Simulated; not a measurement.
# B9Hg, r2SCAN: a self-consistent calculation at fixed positions

Program: an electronic-structure code (development build), plane waves with its own PAW datasets. The system is an isolated atom, molecule or cluster in a periodic box.

## Input

Lengths are in Å, energies in eV and positions fractional. Keys for the starting density, mixing and convergence are left out.

```yaml
crystal:
  lattice:
    - [11.341576, 0.0, 0.0]
    - [0.0, 11.970038, 0.0]
    - [0.0, 0.0, 11.187473]
  atoms:
    - { symbol: B, position: [0.68873328, 0.406355193, 0.531247463] }
    - { symbol: B, position: [0.598975594, 0.440482382, 0.315554294] }
    - { symbol: B, position: [0.501847678, 0.294924309, 0.45844098] }
    - { symbol: B, position: [0.519092993, 0.450740314, 0.684445706] }
    - { symbol: B, position: [0.32205457, 0.666004795, 0.459788688] }
    - { symbol: B, position: [0.485232609, 0.705075691, 0.631445043] }
    - { symbol: B, position: [0.340300779, 0.449605649, 0.403792691] }
    - { symbol: B, position: [0.598965102, 0.637456827, 0.43114315] }
    - { symbol: Hg, position: [0.486173721, 0.51112848, 0.507609948] }
    - { symbol: B, position: [0.31126672, 0.554506421, 0.661561521] }
kpoints:
  mp_grid: { grid: [1, 1, 1], shift: [0.0, 0.0, 0.0] }
magnetization:
  spin_polarized: false
scf:
  occupations: { method: fermi_dirac }
  lower_state_search: "off"
hamiltonian:
  pseudopotentials: { kind: paw }
  xc: r2scan
basis:
  ecutwfc: 500
```

## Result

- Free energy: -15194.4431 eV per cell, -1519.4443 eV per atom (its zero depends on the PAW datasets)
- Energy extrapolated to zero smearing: -15194.1940 eV per cell
- Valence electrons: 47
- k-points at the start of the run: 1
- Spin: not polarised

Electrons near each atom are the smooth valence density's integral over a sphere (radii in Å: B 1.15, Hg 1.40). The spheres may overlap, only waves up to 11 Å⁻¹ are summed, and the values aren't ionic charges.

| Atom | Electrons |
|---|---|
| B 1 | 1.93 |
| B 2 | 1.93 |
| B 3 | 1.92 |
| B 4 | 2.14 |
| B 5 | 1.92 |
| B 6 | 1.91 |
| B 7 | 2.12 |
| B 8 | 2.12 |
| Hg 9 | 19.04 |
| B 10 | 1.92 |

Long-wave Fourier components of the smooth valence density, as its integral over the cell times exp(-iG·r), in electrons:

| h k l | d, Å | Re | Im |
|---|---|---|---|
| 0 1 0 | 11.970 | -37.0 | 2.51 |
| 1 0 0 | 11.342 | -36.8 | -3.15 |
| 0 0 1 | 11.188 | -37.7 | 1.68 |
| 1 1 0 | 8.233 | 32.8 | 0.88 |
| 1 -1 0 | 8.233 | 26.0 | 4.15 |
| 0 1 1 | 8.173 | 27.7 | -3.57 |
| 0 1 -1 | 8.173 | 32.2 | -0.91 |
| 1 0 1 | 7.965 | 31.9 | 0.98 |
| 1 0 -1 | 7.965 | 28.4 | 4.20 |
| 1 1 1 | 6.631 | -26.5 | 1.68 |
| 1 1 -1 | 6.631 | -27.3 | -2.68 |
| 1 -1 1 | 6.631 | -25.4 | -3.57 |
| 1 -1 -1 | 6.631 | -18.5 | -3.70 |
| 0 2 0 | 5.985 | 20.0 | -1.73 |

This state isn't known to be the ground state.
